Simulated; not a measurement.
# KF3Co, a composed functional: a self-consistent calculation at fixed positions

Program: an electronic-structure code (development build), plane waves with its own PAW datasets. The cell matches entry 2310428 of the Crystallography Open Database, at 0.988 times its volume per atom.

## Input

Lengths are in Å, energies in eV and positions fractional. Keys for the starting density, mixing and convergence are left out.

```yaml
crystal:
  lattice:
    - [4.054523, 0.0, 0.0]
    - [0.0, 4.054523, 0.0]
    - [0.0, 0.0, 4.054523]
  atoms:
    - { symbol: K, position: [0.0, 0.0, 0.0] }
    - { symbol: F, position: [0.0, 0.5, 0.5] }
    - { symbol: F, position: [0.5, 0.0, 0.5] }
    - { symbol: F, position: [0.5, 0.5, 0.0] }
    - { symbol: Co, position: [0.5, 0.5, 0.5], spin: 3.0 }
kpoints:
  mp_grid: { grid: [3, 3, 3], shift: [0, 0, 0] }
magnetization:
  spin_polarized: true
scf:
  occupations: { method: fermi_dirac, width: 0.0231 }
hamiltonian:
  pseudopotentials: { kind: paw }
  xc:
    exchange: pbe
    correlation: pbe
    exx: { coeff: 0.465, omega: 0.146 }
basis:
  ecutwfc: 420
```

## Result

The hybrid ran on the mesh above. Its free energy and density were then corrected to a 5×5×5 mesh, by adding the change that a PBE run showed between the two meshes.

- Free energy: -9093.1408 eV per cell, -1818.6282 eV per atom (its zero depends on the PAW datasets)
- Valence electrons: 47
- Spin: collinear
- Total spin moment of the cell: about 3.0 μB

Electrons near each atom are the smooth valence density's integral over a sphere (radii in Å: K 1.40, F 0.96, Co 1.39). The spheres may overlap, only waves up to 11 Å⁻¹ are summed, and the values aren't ionic charges. The spin moments are the program's own, from other spheres that don't overlap.

| Atom | Electrons | Spin moment, μB |
|---|---|---|
| K 1 | 7.84 | 0.00 |
| F 2 | 6.81 | 0.05 |
| F 3 | 6.81 | 0.05 |
| F 4 | 6.81 | 0.05 |
| Co 5 | 16.43 | 2.71 |

Long-wave Fourier components of the smooth valence density, as its integral over the cell times exp(-iG·r), in electrons:

| h k l | d, Å | Re | Im |
|---|---|---|---|
| 0 0 1 | 4.054 | -13.9 | 0.00 |
| 0 1 0 | 4.054 | -13.9 | 0.00 |
| 1 0 0 | 4.054 | -13.9 | 0.00 |
| 0 1 1 | 2.867 | 11.5 | 0.00 |
| 0 1 -1 | 2.867 | 11.6 | 0.00 |
| 1 0 1 | 2.867 | 11.6 | 0.00 |
| 1 0 -1 | 2.867 | 11.5 | 0.00 |
| 1 1 0 | 2.867 | 11.5 | 0.00 |
| 1 -1 0 | 2.867 | 11.6 | 0.00 |
| 1 1 1 | 2.341 | 7.09 | 0.00 |
| 1 1 -1 | 2.341 | 7.09 | 0.00 |
| 1 -1 1 | 2.341 | 7.05 | 0.00 |
| 1 -1 -1 | 2.341 | 7.09 | 0.00 |
| 0 0 2 | 2.027 | 25.0 | 0.00 |

This state isn't known to be the ground state.
